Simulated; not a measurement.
# Co2Sb2Se2Fe, PBE: a self-consistent calculation at fixed positions

Program: an electronic-structure code (development build), plane waves with its own PAW datasets. The cell is a crystal's, with a point defect. It was generated, and needn't be a real material.

## Input

Lengths are in Å, energies in eV and positions fractional. Keys for the starting density, mixing and convergence are left out.

```yaml
crystal:
  lattice:
    - [5.202033, 0.063631, 0.01976]
    - [0.076414, 6.248096, -0.046917]
    - [0.014631, -0.028926, 3.838328]
  atoms:
    - { symbol: Co, position: [0.245732, 0.961083, 0.015378] }
    - { symbol: Co, position: [0.711562, 0.493642, 0.547582] }
    - { symbol: Sb, position: [0.021137, 0.371105, 0.082185] }
    - { symbol: Sb, position: [0.940871, 0.875042, 0.423435] }
    - { symbol: Se, position: [0.392267, 0.603175, 0.027913] }
    - { symbol: Se, position: [0.512221, 0.094837, 0.52207] }
    - { symbol: Fe, position: [0.643291, 0.274698, 0.999516] }
kpoints:
  mp_grid: { grid: [4, 3, 5], shift: [0.0, 0.5, 0.5] }
magnetization:
  spin_polarized: false
scf:
  occupations: { method: fermi_dirac }
  lower_state_search: "off"
hamiltonian:
  pseudopotentials: { kind: paw }
  xc: pbe
basis:
  ecutwfc: 420
```

## Result

- Free energy: -38636.9648 eV per cell, -5519.5664 eV per atom (its zero depends on the PAW datasets)
- Energy extrapolated to zero smearing: -38636.8283 eV per cell
- Valence electrons: 112
- k-points at the start of the run: 31
- Spin: not polarised

Electrons near each atom are the smooth valence density's integral over a sphere (radii in Å: Co 1.39, Sb 1.40, Se 1.40, Fe 1.40). The spheres may overlap, only waves up to 11 Å⁻¹ are summed, and the values aren't ionic charges.

| Atom | Electrons |
|---|---|
| Co 1 | 16.89 |
| Co 2 | 16.82 |
| Sb 3 | 13.57 |
| Sb 4 | 13.18 |
| Se 5 | 15.25 |
| Se 6 | 15.33 |
| Fe 7 | 16.63 |

Long-wave Fourier components of the smooth valence density, as its integral over the cell times exp(-iG·r), in electrons:

| h k l | d, Å | Re | Im |
|---|---|---|---|
| 0 1 0 | 6.246 | -2.08 | -10.9 |
| 1 0 0 | 5.201 | -13.0 | 5.94 |
| 1 1 0 | 4.046 | 18.0 | -9.68 |
| 1 -1 0 | 3.949 | -13.4 | -27.0 |
| 0 0 1 | 3.838 | 13.2 | -7.68 |
| 0 1 -1 | 3.292 | -8.85 | -4.98 |
| 0 1 1 | 3.248 | -4.15 | -9.09 |
| 0 2 0 | 3.123 | 19.6 | 8.01 |
| 1 0 1 | 3.100 | -6.55 | -36.4 |
| 1 0 -1 | 3.076 | 4.19 | -17.7 |
| 1 1 -1 | 2.790 | 17.0 | -11.9 |
| 1 1 1 | 2.779 | 21.6 | -13.0 |
| 1 -1 1 | 2.774 | -5.39 | 13.3 |
| 1 -1 -1 | 2.731 | -18.3 | 16.7 |

This state isn't known to be the ground state.
